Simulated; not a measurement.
# Ga2Na2P4Sc4, a composed functional: a self-consistent calculation at fixed positions

Program: an electronic-structure code (development build), plane waves with its own PAW datasets. The cell is a known structure type with other elements put in, at an estimated volume. It was generated, and needn't be a real material.

## Input

Lengths are in Å, energies in eV and positions fractional. Keys for the starting density, mixing and convergence are left out.

```yaml
crystal:
  lattice:
    - [0.0, 0.0, 5.894041]
    - [6.089251, 0.0, 0.0]
    - [3.044625, 6.671196, -2.947021]
  atoms:
    - { symbol: Ga, position: [0.75, 0.5, 0.0] }
    - { symbol: Ga, position: [0.25, 0.5, 0.0] }
    - { symbol: Na, position: [0.25, 0.0, 0.0] }
    - { symbol: Na, position: [0.75, 0.0, 0.0] }
    - { symbol: P, position: [0.59198, 0.60648, 0.18396] }
    - { symbol: P, position: [0.40802, 0.39352, 0.81604] }
    - { symbol: P, position: [0.90802, 0.79044, 0.81604] }
    - { symbol: P, position: [0.09198, 0.20956, 0.18396] }
    - { symbol: Sc, position: [0.82476, 0.41737, 0.64952] }
    - { symbol: Sc, position: [0.17524, 0.58263, 0.35048] }
    - { symbol: Sc, position: [0.67524, 0.06689, 0.35048] }
    - { symbol: Sc, position: [0.32476, 0.93311, 0.64952] }
kpoints:
  mp_grid: { grid: [4, 3, 3], shift: [0.0, 0.0, 0.0] }
magnetization:
  spin_polarized: false
scf:
  occupations: { method: fermi_dirac }
  lower_state_search: "off"
hamiltonian:
  pseudopotentials: { kind: paw }
  xc: { exchange: { slater: 0.82, rpbe: 0.18 }, correlation: pbe }
basis:
  ecutwfc: 420
```

## Result

- Free energy: -21508.7936 eV per cell, -1792.3995 eV per atom (its zero depends on the PAW datasets)
- Energy extrapolated to zero smearing: -21508.6656 eV per cell
- Valence electrons: 108
- k-points at the start of the run: 14
- Spin: not polarised

Electrons near each atom are the smooth valence density's integral over a sphere (radii in Å: Ga 1.40, Na 1.40, P 1.39, Sc 1.40). The spheres may overlap, only waves up to 11 Å⁻¹ are summed, and the values aren't ionic charges.

| Atom | Electrons |
|---|---|
| Ga 1 | 12.75 |
| Ga 2 | 12.75 |
| Na 3 | 8.68 |
| Na 4 | 8.68 |
| P 5 | 4.61 |
| P 6 | 4.61 |
| P 7 | 4.61 |
| P 8 | 4.61 |
| Sc 9 | 9.30 |
| Sc 10 | 9.30 |
| Sc 11 | 9.30 |
| Sc 12 | 9.30 |

Long-wave Fourier components of the smooth valence density, as its integral over the cell times exp(-iG·r), in electrons:

| h k l | d, Å | Re | Im |
|---|---|---|---|
| 0 0 1 | 6.671 | 24.2 | 0.00 |
| 0 1 0 | 5.540 | -10.1 | 0.00 |
| 0 1 1 | 5.540 | -10.1 | 0.00 |
| 0 1 2 | 3.591 | -6.41 | 0.00 |
| 0 1 -1 | 3.591 | -6.41 | 0.00 |
| 1 1 1 | 3.575 | 14.5 | 0.00 |
| 1 1 -1 | 3.575 | -14.5 | 0.00 |
| 1 -1 0 | 3.575 | -14.5 | 0.00 |
| 1 -1 -2 | 3.575 | 14.5 | 0.00 |
| 0 0 2 | 3.336 | 19.4 | 0.00 |
| 0 2 1 | 3.045 | 0.85 | 0.00 |
| 2 0 -1 | 2.947 | 0.08 | 0.00 |
| 0 2 0 | 2.770 | 41.7 | 0.00 |
| 0 2 2 | 2.770 | 41.7 | 0.00 |

This state isn't known to be the ground state.
